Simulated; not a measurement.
# InNDy2Sc, r2SCAN: a self-consistent calculation at fixed positions

Program: an electronic-structure code (development build), plane waves with its own PAW datasets. The cell is a crystal's, with a point defect. It was generated, and needn't be a real material.

## Input

Lengths are in Å, energies in eV and positions fractional. Keys for the starting density, mixing and convergence are left out.

```yaml
crystal:
  lattice:
    - [4.671452, 0.013556, -0.065064]
    - [0.013556, 4.766806, 0.021725]
    - [-0.065064, 0.021725, 4.602752]
  atoms:
    - { symbol: In, position: [0.993379, 0.997501, 0.979278] }
    - { symbol: "N", position: [0.515944, 0.497688, 0.494553] }
    - { symbol: Dy, position: [0.512066, 0.507942, 0.991836] }
    - { symbol: Dy, position: [0.986989, 0.462925, 0.501366] }
    - { symbol: Sc, position: [0.491133, 0.025859, 0.525107] }
kpoints:
  mp_grid: { grid: [4, 4, 4], shift: [0.5, 0.5, 0.0] }
magnetization:
  spin_polarized: false
scf:
  occupations: { method: gaussian, width: 0.1075 }
  lower_state_search: standard
hamiltonian:
  pseudopotentials: { kind: paw }
  xc: r2scan
basis:
  ecutwfc: 500
```

## Result

- Free energy: -29368.8962 eV per cell, -5873.7792 eV per atom (its zero depends on the PAW datasets)
- Energy extrapolated to zero smearing: -29368.8128 eV per cell
- Valence electrons: 69
- k-points at the start of the run: 32
- Spin: not polarised

Electrons near each atom are the smooth valence density's integral over a sphere (radii in Å: In 1.40, N 1.02, Dy 1.40, Sc 1.40). The spheres may overlap, only waves up to 11 Å⁻¹ are summed, and the values aren't ionic charges.

| Atom | Electrons |
|---|---|
| In 1 | 11.63 |
| N 2 | 4.95 |
| Dy 3 | 18.02 |
| Dy 4 | 18.03 |
| Sc 5 | 9.50 |

Long-wave Fourier components of the smooth valence density, as its integral over the cell times exp(-iG·r), in electrons:

| h k l | d, Å | Re | Im |
|---|---|---|---|
| 0 1 0 | 4.767 | -17.6 | -4.23 |
| 1 0 0 | 4.670 | -2.47 | 2.94 |
| 0 0 1 | 4.601 | -2.48 | 3.46 |
| 1 1 0 | 3.346 | 5.87 | -4.99 |
| 0 1 1 | 3.326 | 5.22 | 6.53 |
| 1 -1 0 | 3.326 | 5.56 | -0.05 |
| 1 0 -1 | 3.325 | -8.21 | 0.69 |
| 0 1 -1 | 3.295 | 4.84 | 3.59 |
| 1 0 1 | 3.232 | -8.21 | -0.20 |
| 1 -1 -1 | 2.730 | 32.3 | -0.68 |
| 1 1 -1 | 2.724 | 32.0 | 1.82 |
| 1 1 1 | 2.689 | 31.6 | 2.57 |
| 1 -1 1 | 2.662 | 31.9 | 0.12 |
| 0 2 0 | 2.383 | 33.3 | 2.33 |

This state isn't known to be the ground state.
